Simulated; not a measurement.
# Mg2W2O8, PBE: a self-consistent calculation at fixed positions

Program: an electronic-structure code (development build), plane waves with its own PAW datasets. The cell matches entry 9013902 of the Crystallography Open Database, at 1.008 times its volume per atom.

## Input

Lengths are in Å, energies in eV and positions fractional. Keys for the starting density, mixing and convergence are left out.

```yaml
crystal:
  lattice:
    - [4.70833, 0.0, 0.0]
    - [0.0, 5.697921, 0.0]
    - [-0.071818, 0.0, 4.957462]
  atoms:
    - { symbol: Mg, position: [0.5, 0.6742, 0.25] }
    - { symbol: Mg, position: [0.5, 0.3258, 0.75] }
    - { symbol: W, position: [0.0, 0.1819, 0.25] }
    - { symbol: W, position: [0.0, 0.8181, 0.75] }
    - { symbol: O, position: [0.216, 0.107, 0.937] }
    - { symbol: O, position: [0.784, 0.107, 0.563] }
    - { symbol: O, position: [0.784, 0.893, 0.063] }
    - { symbol: O, position: [0.216, 0.893, 0.437] }
    - { symbol: O, position: [0.256, 0.3766, 0.397] }
    - { symbol: O, position: [0.744, 0.3766, 0.103] }
    - { symbol: O, position: [0.744, 0.6234, 0.603] }
    - { symbol: O, position: [0.256, 0.6234, 0.897] }
kpoints:
  mp_grid: { grid: [4, 3, 4], shift: [0.0, 0.5, 0.0] }
magnetization:
  spin_polarized: false
scf:
  occupations: { method: fermi_dirac }
  lower_state_search: "off"
hamiltonian:
  pseudopotentials: { kind: paw }
  xc: pbe
basis:
  ecutwfc: 420
```

## Result

- Free energy: -29166.1759 eV per cell, -2430.5147 eV per atom (its zero depends on the PAW datasets)
- Energy extrapolated to zero smearing: -29166.1759 eV per cell
- Valence electrons: 96
- k-points at the start of the run: 20
- Spin: not polarised

Electrons near each atom are the smooth valence density's integral over a sphere (radii in Å: Mg 1.40, W 1.40, O 0.95). The spheres may overlap, only waves up to 11 Å⁻¹ are summed, and the values aren't ionic charges.

| Atom | Electrons |
|---|---|
| Mg 1 | 9.45 |
| Mg 2 | 9.45 |
| W 3 | 13.63 |
| W 4 | 13.63 |
| O 5 | 5.80 |
| O 6 | 5.80 |
| O 7 | 5.80 |
| O 8 | 5.80 |
| O 9 | 5.82 |
| O 10 | 5.82 |
| O 11 | 5.82 |
| O 12 | 5.82 |

Long-wave Fourier components of the smooth valence density, as its integral over the cell times exp(-iG·r), in electrons:

| h k l | d, Å | Re | Im |
|---|---|---|---|
| 0 1 0 | 5.698 | 2.81 | 0.00 |
| 1 0 0 | 4.708 | 7.48 | 0.00 |
| 0 1 1 | 3.740 | -5.80 | 0.00 |
| 0 1 -1 | 3.740 | 5.80 | 0.00 |
| 1 1 0 | 3.629 | 17.8 | 0.00 |
| 1 -1 0 | 3.629 | 17.8 | 0.00 |
| 1 1 -1 | 2.944 | 23.8 | 0.00 |
| 1 -1 -1 | 2.944 | -23.8 | 0.00 |
| 1 1 1 | 2.913 | -23.8 | 0.00 |
| 1 -1 1 | 2.913 | 23.8 | 0.00 |
| 0 2 0 | 2.849 | -12.7 | 0.00 |
| 0 0 2 | 2.479 | -9.03 | 0.00 |
| 0 2 1 | 2.470 | -3.88 | 0.00 |
| 0 2 -1 | 2.470 | 3.88 | 0.00 |

This state isn't known to be the ground state.
